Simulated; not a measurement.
# NbF6Cs2, PBE: a self-consistent calculation at fixed positions

Program: an electronic-structure code (development build), plane waves with its own PAW datasets. The cell is disordered. It was generated, and needn't be a real material.

## Input

Lengths are in Å, energies in eV and positions fractional. Keys for the starting density, mixing and convergence are left out.

```yaml
crystal:
  lattice:
    - [6.131567, 0.511386, -0.767142]
    - [0.750096, 4.965721, 0.513254]
    - [0.595612, 0.157871, 5.824951]
  atoms:
    - { symbol: Nb, position: [0.937322, 0.603875, 0.206642] }
    - { symbol: F, position: [0.206444, 0.361186, 0.920407] }
    - { symbol: F, position: [0.78865, 0.081188, 0.207626] }
    - { symbol: F, position: [0.936797, 0.929351, 0.457939] }
    - { symbol: F, position: [0.098106, 0.844192, 0.765994] }
    - { symbol: F, position: [0.427919, 0.743236, 0.898896] }
    - { symbol: F, position: [0.300707, 0.333678, 0.652392] }
    - { symbol: Cs, position: [0.755643, 0.333649, 0.736346] }
    - { symbol: Cs, position: [0.369866, 0.964776, 0.320897] }
kpoints:
  mp_grid: { grid: [3, 4, 3], shift: [0.0, 0.5, 0.5] }
magnetization:
  spin_polarized: false
scf:
  occupations: { method: gaussian, width: 0.014 }
  lower_state_search: "off"
hamiltonian:
  pseudopotentials: { kind: paw }
  xc: pbe
basis:
  ecutwfc: 420
```

## Result

- Free energy: -20734.3095 eV per cell, -2303.8122 eV per atom (its zero depends on the PAW datasets)
- Energy extrapolated to zero smearing: -20734.3080 eV per cell
- Valence electrons: 73
- k-points at the start of the run: 18
- Spin: not polarised

Electrons near each atom are the smooth valence density's integral over a sphere (radii in Å: Nb 1.40, F 0.96, Cs 1.40). The spheres may overlap, only waves up to 11 Å⁻¹ are summed, and the values aren't ionic charges.

| Atom | Electrons |
|---|---|
| Nb 1 | 10.74 |
| F 2 | 6.56 |
| F 3 | 6.67 |
| F 4 | 6.63 |
| F 5 | 6.51 |
| F 6 | 6.56 |
| F 7 | 6.58 |
| Cs 8 | 6.70 |
| Cs 9 | 6.71 |

Long-wave Fourier components of the smooth valence density, as its integral over the cell times exp(-iG·r), in electrons:

| h k l | d, Å | Re | Im |
|---|---|---|---|
| 1 0 0 | 6.046 | 12.1 | -4.86 |
| 0 0 1 | 5.789 | 2.96 | 1.88 |
| 0 1 0 | 4.873 | 2.52 | 3.17 |
| 1 0 -1 | 4.296 | -17.3 | 3.50 |
| 1 1 0 | 4.284 | 0.58 | 8.32 |
| 1 0 1 | 4.075 | 11.5 | -9.54 |
| 0 1 1 | 4.040 | -3.42 | -5.30 |
| 1 1 1 | 3.612 | -1.20 | 3.87 |
| 0 1 -1 | 3.479 | -12.7 | 9.12 |
| 1 -1 0 | 3.441 | 0.39 | 0.34 |
| 1 1 -1 | 3.297 | -6.12 | -13.4 |
| 1 -1 -1 | 3.153 | -5.91 | 0.57 |
| 2 0 0 | 3.023 | -3.24 | 14.0 |
| 0 0 2 | 2.895 | -12.4 | 3.72 |

This state isn't known to be the ground state.
